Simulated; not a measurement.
# P2S2Tb2, PBE0: a self-consistent calculation at fixed positions

Program: an electronic-structure code (development build), plane waves with its own PAW datasets. The cell is a known structure type with other elements put in, at an estimated volume. It was generated, and needn't be a real material.

## Input

Lengths are in Å, energies in eV and positions fractional. Keys for the starting density, mixing and convergence are left out.

```yaml
crystal:
  lattice:
    - [3.868035, 0.0, 0.0]
    - [0.0, 3.868035, 0.0]
    - [0.0, 0.0, 8.096194]
  atoms:
    - { symbol: P, position: [0.0, 0.0, 0.0] }
    - { symbol: P, position: [0.5, 0.5, 0.0] }
    - { symbol: S, position: [0.5, 0.0, 0.65] }
    - { symbol: S, position: [0.0, 0.5, 0.35] }
    - { symbol: Tb, position: [0.5, 0.0, 0.265], spin: 6.0 }
    - { symbol: Tb, position: [0.0, 0.5, 0.735], spin: -6.0 }
kpoints:
  mp_grid: { grid: [5, 5, 3], shift: [0, 0, 0] }
magnetization:
  spin_polarized: true
scf:
  occupations: { method: fermi_dirac }
hamiltonian:
  pseudopotentials: { kind: paw }
  xc: pbe0
basis:
  ecutwfc: 420
```

## Result

- Free energy: -23214.6577 eV per cell, -3869.1096 eV per atom (its zero depends on the PAW datasets)
- Energy extrapolated to zero smearing: -23214.6462 eV per cell
- Valence electrons: 60
- k-points at the start of the run: 12
- Spin: collinear
- Total spin moment of the cell: about -0.2 μB

Electrons near each atom are the smooth valence density's integral over a sphere (radii in Å: P 1.39, S 1.32, Tb 1.40). The spheres may overlap, only waves up to 11 Å⁻¹ are summed, and the values aren't ionic charges. The spin moments are the program's own, from other spheres that don't overlap.

| Atom | Electrons | Spin moment, μB |
|---|---|---|
| P 1 | 4.39 | -0.04 |
| P 2 | 4.39 | -0.04 |
| S 3 | 5.40 | 0.00 |
| S 4 | 5.40 | -0.04 |
| Tb 5 | 16.67 | 6.01 |
| Tb 6 | 16.67 | -6.01 |

Long-wave Fourier components of the smooth valence density, as its integral over the cell times exp(-iG·r), in electrons:

| h k l | d, Å | Re | Im |
|---|---|---|---|
| 0 0 1 | 8.096 | -0.96 | 0.00 |
| 0 0 2 | 4.048 | -24.2 | 0.00 |
| 0 1 1 | 3.490 | 0.00 | -19.9 |
| 0 1 -1 | 3.490 | 0.00 | 19.9 |
| 1 0 1 | 3.490 | 0.00 | 19.9 |
| 1 0 -1 | 3.490 | 0.00 | -19.9 |
| 0 1 2 | 2.797 | 0.00 | -0.47 |
| 0 1 -2 | 2.797 | 0.00 | 0.47 |
| 1 0 2 | 2.797 | 0.00 | 0.47 |
| 1 0 -2 | 2.797 | 0.00 | -0.47 |
| 1 1 0 | 2.735 | -22.8 | 0.00 |
| 1 -1 0 | 2.735 | -22.8 | 0.00 |
| 0 0 3 | 2.699 | 12.2 | 0.00 |
| 1 1 1 | 2.591 | 6.62 | 0.00 |

This state isn't known to be the ground state. A hybrid can settle in a wrong state on a partly filled d or f shell, so these values are doubtful.
